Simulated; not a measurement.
# Bi4MnSe7, a composed functional: a self-consistent calculation at fixed positions

Program: an electronic-structure code (development build), plane waves with its own PAW datasets. The cell is a known structure type with other elements put in, at an estimated volume. It was generated, and needn't be a real material.

## Input

Lengths are in Å, energies in eV and positions fractional. Keys for the starting density, mixing and convergence are left out.

```yaml
crystal:
  lattice:
    - [0.0, 4.110437, 0.0]
    - [6.68645, -2.055219, 0.0]
    - [3.119781, 0.0, -11.845577]
  atoms:
    - { symbol: Bi, position: [0.12159, 0.24318, 0.07234] }
    - { symbol: Bi, position: [0.87841, 0.75682, 0.92766] }
    - { symbol: Bi, position: [0.3212, 0.6424, 0.33743] }
    - { symbol: Bi, position: [0.6788, 0.3576, 0.66257] }
    - { symbol: Mn, position: [0.0, 0.0, 0.5] }
    - { symbol: Se, position: [0.969, 0.938, 0.3005] }
    - { symbol: Se, position: [0.031, 0.062, 0.6995] }
    - { symbol: Se, position: [0.2574, 0.5148, 0.8559] }
    - { symbol: Se, position: [0.7426, 0.4852, 0.1441] }
    - { symbol: Se, position: [0.351, 0.702, 0.5473] }
    - { symbol: Se, position: [0.649, 0.298, 0.4527] }
    - { symbol: Se, position: [0.5, 0.0, 0.0] }
kpoints:
  mp_grid: { grid: [5, 3, 2], shift: [0.0, 0.0, 0.0] }
magnetization:
  spin_polarized: false
scf:
  occupations: { method: fermi_dirac, width: 0.0984 }
  lower_state_search: "off"
hamiltonian:
  pseudopotentials: { kind: paw }
  xc: { exchange: r2scan, correlation: pbesol }
basis:
  ecutwfc: 500
```

## Result

- Free energy: -92002.7767 eV per cell, -7666.8981 eV per atom (its zero depends on the PAW datasets)
- Energy extrapolated to zero smearing: -92002.6540 eV per cell
- Valence electrons: 187
- k-points at the start of the run: 16
- Spin: not polarised

Electrons near each atom are the smooth valence density's integral over a sphere (radii in Å: Bi 1.40, Mn 1.40, Se 1.40). The spheres may overlap, only waves up to 11 Å⁻¹ are summed, and the values aren't ionic charges.

| Atom | Electrons |
|---|---|
| Bi 1 | 12.60 |
| Bi 2 | 12.60 |
| Bi 3 | 12.62 |
| Bi 4 | 12.62 |
| Mn 5 | 13.99 |
| Se 6 | 15.07 |
| Se 7 | 15.07 |
| Se 8 | 15.03 |
| Se 9 | 15.03 |
| Se 10 | 15.05 |
| Se 11 | 15.05 |
| Se 12 | 15.08 |

Long-wave Fourier components of the smooth valence density, as its integral over the cell times exp(-iG·r), in electrons:

| h k l | d, Å | Re | Im |
|---|---|---|---|
| 0 0 1 | 11.846 | -8.53 | 0.00 |
| 0 1 0 | 6.466 | 2.81 | 0.00 |
| 0 1 1 | 6.402 | -1.95 | 0.00 |
| 0 0 2 | 5.923 | 25.5 | 0.00 |
| 0 1 -1 | 5.151 | -13.3 | 0.00 |
| 0 1 2 | 5.056 | -14.8 | 0.00 |
| 0 0 3 | 3.949 | 6.17 | 0.00 |
| 1 0 0 | 3.917 | 13.5 | 0.00 |
| 1 -1 0 | 3.917 | 13.5 | 0.00 |
| 0 1 -2 | 3.901 | 35.1 | 0.00 |
| 0 1 3 | 3.832 | -7.78 | 0.00 |
| 1 0 1 | 3.808 | 7.74 | 0.00 |
| 1 -1 -1 | 3.808 | 7.74 | 0.00 |
| 1 0 -1 | 3.636 | -11.1 | 0.00 |

This state isn't known to be the ground state.
